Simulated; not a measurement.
# UCO5, PBE: a self-consistent calculation at fixed positions

Program: an electronic-structure code (development build), plane waves with its own PAW datasets. The cell matches entry 9004535 of the Crystallography Open Database, at 1.024 times its volume per atom.

## Input

Lengths are in Å, energies in eV and positions fractional. Keys for the starting density, mixing and convergence are left out.

```yaml
crystal:
  lattice:
    - [-2.43918454, 4.67325583, 2.16603619]
    - [2.43918454, -4.67325583, 2.16603619]
    - [2.43918454, 4.67325583, -2.16603619]
  atoms:
    - { symbol: U, position: [0.0, 0.0, 0.0] }
    - { symbol: C, position: [0.3864, 0.8864, 0.5] }
    - { symbol: O, position: [0.8071, 0.9951, 0.812] }
    - { symbol: O, position: [0.1831, 0.9951, 0.188] }
    - { symbol: O, position: [0.5066, 0.7704, 0.2638] }
    - { symbol: O, position: [0.5066, 0.2428, 0.7362] }
    - { symbol: O, position: [0.0795, 0.5795, 0.5] }
kpoints:
  mp_grid: { grid: [5, 6, 4], shift: [0.5, 0.0, 0.0] }
magnetization:
  spin_polarized: true
scf:
  occupations: { method: fermi_dirac, width: 0.0173 }
hamiltonian:
  pseudopotentials: { kind: paw }
  xc: pbe
basis:
  ecutwfc: 420
```

## Result

- Free energy: -17182.5951 eV per cell, -2454.6564 eV per atom (its zero depends on the PAW datasets)
- Energy extrapolated to zero smearing: -17182.5951 eV per cell
- Valence electrons: 48
- k-points at the start of the run: 62
- Spin: collinear, with every site's spin moment under 0.01 μB

Electrons near each atom are the smooth valence density's integral over a sphere (radii in Å: U 1.40, C 1.06, O 0.95). The spheres may overlap, only waves up to 11 Å⁻¹ are summed, and the values aren't ionic charges.

| Atom | Electrons |
|---|---|
| U 1 | 12.15 |
| C 2 | 5.98 |
| O 3 | 5.85 |
| O 4 | 5.85 |
| O 5 | 5.99 |
| O 6 | 5.99 |
| O 7 | 5.92 |

Long-wave Fourier components of the smooth valence density, as the integral over the cell of the density times exp(-iG·r), in electrons:

| h k l | d, Å | Re | Im |
|---|---|---|---|
| 1 -1 1 | 4.673 | 20.2 | 0.00 |
| 0 0 1 | 4.325 | 3.55 | 0.00 |
| 1 -1 0 | 4.325 | 3.55 | 0.00 |
| 0 1 -1 | 3.930 | 4.01 | -3.57 |
| 1 0 0 | 3.930 | 4.01 | -3.57 |
| 0 1 0 | 3.239 | 13.7 | 3.85 |
| 1 0 -1 | 3.239 | 13.7 | 3.85 |
| 0 1 -2 | 2.662 | -2.99 | 2.87 |
| 1 0 1 | 2.662 | -2.99 | 2.87 |
| 1 -2 1 | 2.662 | -2.99 | -2.87 |
| 2 -1 0 | 2.662 | -2.99 | 2.87 |
| 1 -1 2 | 2.626 | -9.76 | 0.00 |
| 2 -2 1 | 2.626 | -9.76 | 0.00 |
| 1 -2 2 | 2.529 | -9.01 | 2.90 |

This state isn't known to be the ground state. An open f shell has many self-consistent states, and a run often ends in a higher one.
